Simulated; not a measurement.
# W2CoB2, r2SCANh: a self-consistent calculation at fixed positions

Program: an electronic-structure code (development build), plane waves with its own PAW datasets. The cell is a crystal's, with a point defect. It was generated, and needn't be a real material.

## Input

Lengths are in Å, energies in eV and positions fractional. Keys for the starting density, mixing and convergence are left out.

```yaml
crystal:
  lattice:
    - [-0.001013, -0.005136, 3.252841]
    - [3.609949, -2.327133, 1.628969]
    - [3.612643, 2.329745, -1.63122]
  atoms:
    - { symbol: W, position: [0.063735, 0.963844, 0.025204] }
    - { symbol: Co, position: [0.456879, 0.681107, 0.693675] }
    - { symbol: W, position: [0.512899, 0.296208, 0.300259] }
    - { symbol: B, position: [0.796893, 0.711404, 0.281595] }
    - { symbol: B, position: [0.163406, 0.316089, 0.703088] }
kpoints:
  mp_grid: { grid: [4, 3, 3], shift: [0, 0, 0] }
magnetization:
  spin_polarized: false
scf:
  occupations: { method: gaussian, width: 0.051 }
hamiltonian:
  pseudopotentials: { kind: paw }
  xc: r2scanh
basis:
  ecutwfc: 500
```

## Result

The hybrid ran on the mesh above. Its free energy and density were then corrected to a 7×5×5 mesh, by adding the change that an r2SCAN run showed between the two meshes.

- Free energy: -26232.9616 eV per cell, -5246.5923 eV per atom (its zero depends on the PAW datasets)
- Valence electrons: 51
- k-points at the start of the run: 19
- Spin: not polarised

Electrons near each atom are the smooth valence density's integral over a sphere (radii in Å: W 1.40, Co 1.39, B 1.15). The spheres may overlap, only waves up to 11 Å⁻¹ are summed, and the values aren't ionic charges.

| Atom | Electrons |
|---|---|
| W 1 | 13.26 |
| Co 2 | 16.98 |
| W 3 | 12.64 |
| B 4 | 3.49 |
| B 5 | 3.10 |

Long-wave Fourier components of the smooth valence density, as its integral over the cell times exp(-iG·r), in electrons:

| h k l | d, Å | Re | Im |
|---|---|---|---|
| 0 0 1 | 3.912 | 0.60 | 2.76 |
| 0 1 0 | 3.909 | -0.63 | 6.13 |
| 0 1 1 | 3.611 | -4.60 | -4.24 |
| 1 0 -1 | 2.967 | 7.13 | 3.47 |
| 1 1 0 | 2.965 | 15.3 | -4.26 |
| 1 1 -1 | 2.670 | -10.7 | -3.89 |
| 1 0 0 | 2.662 | -10.9 | -5.07 |
| 0 1 -1 | 2.326 | 19.1 | 3.13 |
| 1 0 -2 | 2.148 | 17.5 | -2.38 |
| 1 2 0 | 2.146 | 12.4 | 6.65 |
| 1 -1 -1 | 2.143 | 17.2 | -4.65 |
| 1 1 1 | 2.143 | 13.0 | 4.67 |
| 0 1 2 | 2.139 | 17.0 | -2.08 |
| 0 2 1 | 2.138 | 16.7 | 0.62 |

This state isn't known to be the ground state.
